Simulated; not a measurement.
# O3PdAu2In2, a composed functional: a self-consistent calculation at fixed positions

Program: an electronic-structure code (development build), plane waves with its own PAW datasets. The cell is a crystal's, with a point defect. It was generated, and needn't be a real material.

## Input

Lengths are in Å, energies in eV and positions fractional. Keys for the starting density, mixing and convergence are left out.

```yaml
crystal:
  lattice:
    - [1.663568, 2.882675, -0.094297]
    - [-1.694368, 2.900458, -0.058173]
    - [-0.13567, -0.330609, 13.06983]
  atoms:
    - { symbol: O, position: [0.328923, 0.339088, 0.090303] }
    - { symbol: Pd, position: [0.649894, 0.684531, 0.582844] }
    - { symbol: O, position: [0.323884, 0.337583, 0.411619] }
    - { symbol: O, position: [0.675677, 0.671644, 0.915422] }
    - { symbol: Au, position: [0.301908, 0.337665, 0.251663] }
    - { symbol: Au, position: [0.65914, 0.672094, 0.754527] }
    - { symbol: In, position: [0.009357, 0.998812, 0.99738] }
    - { symbol: In, position: [0.987581, 0.996895, 0.494125] }
kpoints:
  mp_grid: { grid: [6, 6, 2], shift: [0.0, 0.0, 0.0] }
magnetization:
  spin_polarized: false
scf:
  occupations: { method: fermi_dirac }
  lower_state_search: "off"
hamiltonian:
  pseudopotentials: { kind: paw }
  xc:
    exchange: { pbe: { weight: 1.0, kappa: 1.265, mu: 0.2501 } }
    correlation: pbe
total_charge: -2
basis:
  ecutwfc: 420
```

## Result

- Free energy: -46364.9820 eV per cell, -5795.6228 eV per atom (its zero depends on the PAW datasets)
- Energy extrapolated to zero smearing: -46364.9449 eV per cell
- Valence electrons: 102
- k-points at the start of the run: 40
- Spin: not polarised

Electrons near each atom are the smooth valence density's integral over a sphere (radii in Å: O 0.95, Pd 1.40, Au 1.40, In 1.40). The spheres may overlap, only waves up to 11 Å⁻¹ are summed, and the values aren't ionic charges.

| Atom | Electrons |
|---|---|
| O 1 | 5.69 |
| Pd 2 | 18.45 |
| O 3 | 5.73 |
| O 4 | 5.75 |
| Au 5 | 17.97 |
| Au 6 | 18.21 |
| In 7 | 11.68 |
| In 8 | 12.55 |

Long-wave Fourier components of the smooth valence density, as its integral over the cell times exp(-iG·r), in electrons:

| h k l | d, Å | Re | Im |
|---|---|---|---|
| 0 0 1 | 13.054 | -9.87 | 5.20 |
| 0 0 2 | 6.527 | 4.35 | -6.76 |
| 0 0 3 | 4.351 | -1.24 | 8.83 |
| 0 0 4 | 3.264 | 27.0 | -7.04 |
| 0 1 0 | 2.917 | -7.94 | 7.51 |
| 1 1 0 | 2.889 | -11.0 | -6.79 |
| 1 0 0 | 2.888 | -7.90 | 4.34 |
| 1 1 -1 | 2.852 | -26.1 | 4.19 |
| 0 1 -1 | 2.852 | 32.4 | -4.94 |
| 1 0 -1 | 2.847 | 34.3 | -0.33 |
| 0 1 1 | 2.842 | -28.2 | -5.70 |
| 1 0 1 | 2.794 | -26.2 | -9.63 |
| 1 1 1 | 2.790 | 31.2 | 3.73 |
| 1 1 -2 | 2.694 | 24.3 | -4.55 |

This state isn't known to be the ground state.
